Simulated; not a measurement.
# Sr2CuO3, a composed functional: a self-consistent calculation at fixed positions

Program: an electronic-structure code (development build), plane waves with its own PAW datasets. The cell matches entry 2002247 of the Crystallography Open Database, at 0.961 times its volume per atom.

## Input

Lengths are in Å, energies in eV and positions fractional. Keys for the starting density, mixing and convergence are left out.

```yaml
crystal:
  lattice:
    - [-6.25938832, 1.92991229, 1.7192598]
    - [6.25938832, -1.92991229, 1.7192598]
    - [6.25938832, 1.92991229, -1.7192598]
  atoms:
    - { symbol: Sr, position: [0.5, 0.3524, 0.8524] }
    - { symbol: Sr, position: [0.5, 0.6476, 0.1476] }
    - { symbol: Cu, position: [0.5, 0.0, 0.5] }
    - { symbol: O, position: [0.5, 0.154, 0.654] }
    - { symbol: O, position: [0.5, 0.846, 0.346] }
    - { symbol: O, position: [0.0, 0.0, 0.0] }
kpoints:
  mp_grid: { grid: [7, 5, 5], shift: [0.0, 0.0, 0.0] }
magnetization:
  spin_polarized: false
scf:
  occupations: { method: gaussian, width: 0.0565 }
  lower_state_search: "off"
hamiltonian:
  pseudopotentials: { kind: paw }
  xc: { exchange: rpbe, correlation: pbe }
basis:
  ecutwfc: 420
```

## Result

- Free energy: -15444.3951 eV per cell, -2574.0659 eV per atom (its zero depends on the PAW datasets)
- Energy extrapolated to zero smearing: -15444.3945 eV per cell
- Valence electrons: 57
- k-points at the start of the run: 88
- Spin: not polarised

Electrons near each atom are the smooth valence density's integral over a sphere (radii in Å: Sr 1.40, Cu 1.40, O 0.95). The spheres may overlap, only waves up to 11 Å⁻¹ are summed, and the values aren't ionic charges.

| Atom | Electrons |
|---|---|
| Sr 1 | 8.21 |
| Sr 2 | 8.21 |
| Cu 3 | 19.29 |
| O 4 | 5.68 |
| O 5 | 5.68 |
| O 6 | 5.72 |

Long-wave Fourier components of the smooth valence density, as its integral over the cell times exp(-iG·r), in electrons:

| h k l | d, Å | Re | Im |
|---|---|---|---|
| 1 -1 -1 | 6.259 | 14.7 | 0.00 |
| 0 0 1 | 3.688 | -9.37 | 0.00 |
| 1 -1 0 | 3.688 | -9.37 | 0.00 |
| 0 1 0 | 3.316 | 19.1 | 0.00 |
| 1 0 -1 | 3.316 | 19.1 | 0.00 |
| 2 -2 -2 | 3.130 | 3.98 | 0.00 |
| 1 -1 -2 | 2.833 | -9.33 | 0.00 |
| 2 -2 -1 | 2.833 | -9.33 | 0.00 |
| 1 -2 -1 | 2.654 | 17.1 | 0.00 |
| 2 -1 -2 | 2.654 | 17.1 | 0.00 |
| 0 1 -1 | 2.567 | -25.1 | 0.00 |
| 1 0 0 | 2.567 | -25.1 | 0.00 |
| 0 1 1 | 2.375 | -4.46 | 0.00 |
| 1 0 -2 | 2.375 | -4.46 | 0.00 |

This state isn't known to be the ground state.
